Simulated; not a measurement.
# Si2ThOs2, PBE: a self-consistent calculation at fixed positions

Program: an electronic-structure code (development build), plane waves with its own PAW datasets. The cell is a known structure type with other elements put in, then strained and with its atoms displaced. It was generated, and needn't be a real material.

## Input

Lengths are in Å, energies in eV and positions fractional. Keys for the starting density, mixing and convergence are left out.

```yaml
crystal:
  lattice:
    - [-0.025955, 4.27266, 0.022433]
    - [4.280291, -0.025955, 0.010118]
    - [2.115364, 2.09718, -4.953409]
  atoms:
    - { symbol: Si, position: [0.373193, 0.355749, 0.269727] }
    - { symbol: Si, position: [0.640388, 0.622812, 0.755494] }
    - { symbol: Th, position: [0.034047, 0.019512, 0.972375] }
    - { symbol: Os, position: [0.71326, 0.273057, 0.491896] }
    - { symbol: Os, position: [0.262343, 0.752392, 0.481437] }
kpoints:
  mp_grid: { grid: [5, 5, 4], shift: [0.5, 0.5, 0.0] }
magnetization:
  spin_polarized: false
scf:
  occupations: { method: fermi_dirac }
  lower_state_search: "off"
hamiltonian:
  pseudopotentials: { kind: paw }
  xc: pbe
basis:
  ecutwfc: 420
```

## Result

- Free energy: -37277.4846 eV per cell, -7455.4969 eV per atom (its zero depends on the PAW datasets)
- Energy extrapolated to zero smearing: -37277.4392 eV per cell
- Valence electrons: 52
- k-points at the start of the run: 51
- Spin: not polarised

Electrons near each atom are the smooth valence density's integral over a sphere (radii in Å: Si 1.40, Th 1.40, Os 1.40). The spheres may overlap, only waves up to 11 Å⁻¹ are summed, and the values aren't ionic charges.

| Atom | Electrons |
|---|---|
| Si 1 | 4.18 |
| Si 2 | 3.75 |
| Th 3 | 8.52 |
| Os 4 | 15.08 |
| Os 5 | 15.03 |

Long-wave Fourier components of the smooth valence density, as its integral over the cell times exp(-iG·r), in electrons:

| h k l | d, Å | Re | Im |
|---|---|---|---|
| 0 0 1 | 4.969 | -18.4 | -0.83 |
| 1 0 0 | 3.940 | -0.28 | -1.46 |
| 0 1 0 | 3.938 | 1.88 | -0.80 |
| 0 1 1 | 3.924 | 5.45 | 0.36 |
| 1 0 1 | 3.910 | 5.95 | 0.53 |
| 1 -1 0 | 3.042 | -11.7 | -3.52 |
| 1 1 1 | 3.005 | -12.3 | -2.27 |
| 1 0 -1 | 2.631 | 6.57 | -1.04 |
| 0 1 -1 | 2.626 | 4.19 | -0.73 |
| 0 1 2 | 2.614 | 1.62 | 0.34 |
| 1 0 2 | 2.605 | 2.29 | -0.18 |
| 1 -1 -1 | 2.599 | 17.4 | 0.45 |
| 1 -1 1 | 2.590 | 17.2 | 3.85 |
| 1 1 0 | 2.584 | 17.5 | -0.88 |

This state isn't known to be the ground state.
